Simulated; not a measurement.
# Ba2Mn2Cl8, r2SCAN: a self-consistent calculation at fixed positions

Program: an electronic-structure code (development build), plane waves with its own PAW datasets. The cell is a slab in vacuum. It was generated, and needn't be a real material.

## Input

Lengths are in Å, energies in eV and positions fractional. Keys for the starting density, mixing and convergence are left out.

```yaml
crystal:
  lattice:
    - [7.346393, 0.0, 0.0]
    - [0.146481, 4.871014, 0.0]
    - [0.0, 0.0, 25.0110202]
  atoms:
    - { symbol: Ba, position: [0.035369, 0.674692, 0.51855728] }
    - { symbol: Ba, position: [0.5266, 0.211201, 0.66014981] }
    - { symbol: Mn, position: [0.917152, 0.117013, 0.34003561] }
    - { symbol: Mn, position: [0.501982, 0.147506, 0.45899142] }
    - { symbol: Cl, position: [0.810465, 0.699377, 0.6325049] }
    - { symbol: Cl, position: [0.284712, 0.16763, 0.55604471] }
    - { symbol: Cl, position: [0.282318, 0.671061, 0.65534876] }
    - { symbol: Cl, position: [0.770256, 0.161853, 0.51643012] }
    - { symbol: Cl, position: [0.130447, 0.164157, 0.43250654] }
    - { symbol: Cl, position: [0.650033, 0.113924, 0.37209036] }
    - { symbol: Cl, position: [0.959388, 0.636935, 0.33985019] }
    - { symbol: Cl, position: [0.459404, 0.665346, 0.4569804] }
kpoints:
  mp_grid: { grid: [3, 4, 1], shift: [0.0, 0.0, 0.0] }
magnetization:
  spin_polarized: false
scf:
  occupations: { method: fermi_dirac }
  lower_state_search: "off"
hamiltonian:
  pseudopotentials: { kind: paw }
  xc: r2scan
efield:
  axis: 3
  dipole_correction: true
basis:
  ecutwfc: 500
```

## Result

- Free energy: -28421.0934 eV per cell, -2368.4244 eV per atom (its zero depends on the PAW datasets)
- Energy extrapolated to zero smearing: -28420.9143 eV per cell
- Valence electrons: 106
- k-points at the start of the run: 7
- Spin: not polarised

Electrons near each atom are the smooth valence density's integral over a sphere (radii in Å: Ba 1.40, Mn 1.40, Cl 1.28). The spheres may overlap, only waves up to 11 Å⁻¹ are summed, and the values aren't ionic charges.

| Atom | Electrons |
|---|---|
| Ba 1 | 7.28 |
| Ba 2 | 7.30 |
| Mn 3 | 14.17 |
| Mn 4 | 13.97 |
| Cl 5 | 6.21 |
| Cl 6 | 6.23 |
| Cl 7 | 6.24 |
| Cl 8 | 6.25 |
| Cl 9 | 6.18 |
| Cl 10 | 6.31 |
| Cl 11 | 6.21 |
| Cl 12 | 6.23 |

Long-wave Fourier components of the smooth valence density, as its integral over the cell times exp(-iG·r), in electrons:

| h k l | d, Å | Re | Im |
|---|---|---|---|
| 0 0 1 | 25.011 | -81.0 | -8.54 |
| 0 0 2 | 12.505 | 27.4 | 12.4 |
| 0 0 3 | 8.337 | 11.6 | -10.7 |
| 1 0 0 | 7.343 | -0.71 | 6.73 |
| 1 0 1 | 7.046 | 14.2 | -16.6 |
| 1 0 -1 | 7.046 | -5.54 | 11.8 |
| 1 0 2 | 6.332 | -21.4 | 3.51 |
| 1 0 -2 | 6.332 | -1.27 | -16.9 |
| 0 0 4 | 6.253 | -11.7 | 6.84 |
| 1 0 3 | 5.510 | 14.5 | 23.0 |
| 1 0 -3 | 5.510 | 13.4 | 1.12 |
| 0 0 5 | 5.002 | -13.0 | -5.48 |
| 0 1 0 | 4.871 | 17.2 | -17.4 |
| 0 1 1 | 4.781 | -24.7 | 3.35 |

This state isn't known to be the ground state.
